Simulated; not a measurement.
# Rh4Sm2, r2SCAN: a self-consistent calculation at fixed positions

Program: an electronic-structure code (development build), plane waves with its own PAW datasets. The cell is a known structure type with other elements put in, at an estimated volume. It was generated, and needn't be a real material.

## Input

Lengths are in Å, energies in eV and positions fractional. Keys for the starting density, mixing and convergence are left out.

```yaml
crystal:
  lattice:
    - [0.0, 3.839703, 3.839703]
    - [3.839703, 0.0, 3.839703]
    - [3.839703, 3.839703, 0.0]
  atoms:
    - { symbol: Rh, position: [0.625, 0.625, 0.625] }
    - { symbol: Rh, position: [0.125, 0.625, 0.625] }
    - { symbol: Rh, position: [0.625, 0.625, 0.125] }
    - { symbol: Rh, position: [0.625, 0.125, 0.625] }
    - { symbol: Sm, position: [0.0, 0.0, 0.0] }
    - { symbol: Sm, position: [0.25, 0.25, 0.25] }
kpoints:
  mp_grid: { grid: [4, 4, 4], shift: [0.0, 0.0, 0.0] }
magnetization:
  spin_polarized: false
scf:
  occupations: { method: fermi_dirac, width: 0.061 }
  lower_state_search: standard
hamiltonian:
  pseudopotentials: { kind: paw }
  xc: r2scan
basis:
  ecutwfc: 500
```

## Result

- Free energy: -42171.0427 eV per cell, -7028.5071 eV per atom (its zero depends on the PAW datasets)
- Energy extrapolated to zero smearing: -42170.9453 eV per cell
- Valence electrons: 100
- k-points at the start of the run: 36 (the crystal's symmetry wasn't imposed)
- Spin: not polarised

Electrons near each atom are the smooth valence density's integral over a sphere (radii in Å: Rh 1.40, Sm 1.40). The spheres may overlap, only waves up to 11 Å⁻¹ are summed, and the values aren't ionic charges.

| Atom | Electrons |
|---|---|
| Rh 1 | 16.30 |
| Rh 2 | 16.30 |
| Rh 3 | 16.30 |
| Rh 4 | 16.30 |
| Sm 5 | 13.74 |
| Sm 6 | 13.74 |

Long-wave Fourier components of the smooth valence density, as its integral over the cell times exp(-iG·r), in electrons:

| h k l | d, Å | Re | Im |
|---|---|---|---|
| 0 0 1 | 4.434 | -7.68 | 7.68 |
| 0 1 0 | 4.434 | -7.68 | 7.68 |
| 1 0 0 | 4.434 | -7.68 | 7.68 |
| 1 1 1 | 4.434 | -7.68 | -7.68 |
| 0 1 -1 | 2.715 | 15.5 | 0.00 |
| 1 0 -1 | 2.715 | 15.4 | 0.00 |
| 1 1 2 | 2.715 | 15.4 | 0.00 |
| 1 2 1 | 2.715 | 15.5 | 0.00 |
| 1 -1 0 | 2.715 | 15.5 | 0.00 |
| 2 1 1 | 2.715 | 15.4 | 0.00 |
| 0 1 2 | 2.315 | 18.0 | 18.0 |
| 0 2 1 | 2.315 | 18.0 | 18.0 |
| 1 0 2 | 2.315 | 18.0 | 18.0 |
| 1 1 -1 | 2.315 | 18.0 | -18.0 |

This state isn't known to be the ground state.
